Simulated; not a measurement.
# Sn4Y2Au2H2Ga2Ca2, PBE: a self-consistent calculation at fixed positions

Program: an electronic-structure code (development build), plane waves with its own PAW datasets. The cell is a stack of two films. It was generated, and needn't be a real material.

## Input

Lengths are in Å, energies in eV and positions fractional. Keys for the starting density, mixing and convergence are left out.

```yaml
crystal:
  lattice:
    - [7.332135, 0.018318, -0.012293]
    - [-0.011753, -4.714702, 0.008208]
    - [-0.015052, -0.015665, 8.94012]
  atoms:
    - { symbol: Sn, position: [0.179411, 0.502202, 0.198567] }
    - { symbol: Sn, position: [0.665118, 0.986942, 0.063416] }
    - { symbol: "Y", position: [0.952037, 0.013504, 0.327561] }
    - { symbol: "Y", position: [0.450421, 0.034322, 0.336196] }
    - { symbol: Au, position: [0.794995, 0.478471, 0.192706] }
    - { symbol: Au, position: [0.274629, 0.016422, 0.075815] }
    - { symbol: H, position: [0.30329, 0.318783, 0.59388] }
    - { symbol: H, position: [0.78376, 0.322545, 0.839017] }
    - { symbol: Sn, position: [0.965252, 0.810658, 0.585328] }
    - { symbol: Sn, position: [0.486355, 0.794555, 0.846271] }
    - { symbol: Ga, position: [0.303721, 0.979042, 0.591626] }
    - { symbol: Ga, position: [0.822049, 0.946512, 0.835568] }
    - { symbol: Ca, position: [0.631765, 0.338596, 0.596733] }
    - { symbol: Ca, position: [0.094611, 0.35863, 0.847304] }
kpoints:
  mp_grid: { grid: [3, 4, 2], shift: [0.5, 0.5, 0.5] }
magnetization:
  spin_polarized: false
scf:
  occupations: { method: fermi_dirac }
  lower_state_search: "off"
hamiltonian:
  pseudopotentials: { kind: paw }
  xc: pbe
basis:
  ecutwfc: 420
```

## Result

- Free energy: -69323.1712 eV per cell, -4951.6551 eV per atom (its zero depends on the PAW datasets)
- Energy extrapolated to zero smearing: -69323.0705 eV per cell
- Valence electrons: 164
- k-points at the start of the run: 12
- Spin: not polarised

Electrons near each atom are the smooth valence density's integral over a sphere (radii in Å: Sn 1.40, Y 1.40, Au 1.40, H 0.66, Ga 1.40, Ca 1.40). The spheres may overlap, only waves up to 11 Å⁻¹ are summed, and the values aren't ionic charges.

| Atom | Electrons |
|---|---|
| Sn 1 | 12.42 |
| Sn 2 | 12.62 |
| Y 3 | 9.12 |
| Y 4 | 9.06 |
| Au 5 | 17.90 |
| Au 6 | 18.03 |
| H 7 | 0.66 |
| H 8 | 0.64 |
| Sn 9 | 12.57 |
| Sn 10 | 12.47 |
| Ga 11 | 12.38 |
| Ga 12 | 12.45 |
| Ca 13 | 8.47 |
| Ca 14 | 8.45 |

Long-wave Fourier components of the smooth valence density, as its integral over the cell times exp(-iG·r), in electrons:

| h k l | d, Å | Re | Im |
|---|---|---|---|
| 0 0 1 | 8.940 | 18.2 | -10.9 |
| 1 0 0 | 7.332 | 3.53 | 1.60 |
| 1 0 -1 | 5.679 | -4.00 | 7.62 |
| 1 0 1 | 5.660 | -8.49 | -2.43 |
| 0 1 0 | 4.715 | 34.2 | 7.06 |
| 0 0 2 | 4.470 | -10.8 | -23.3 |
| 0 1 1 | 4.176 | -9.53 | 12.5 |
| 0 1 -1 | 4.164 | 14.0 | -13.0 |
| 1 -1 0 | 3.975 | -12.5 | -10.9 |
| 1 1 0 | 3.957 | -16.7 | -10.2 |
| 1 0 -2 | 3.822 | -1.59 | -9.30 |
| 1 0 2 | 3.811 | -19.7 | -10.8 |
| 2 0 0 | 3.666 | -20.0 | 11.5 |
| 1 -1 -1 | 3.638 | 6.62 | 13.7 |

This state isn't known to be the ground state.
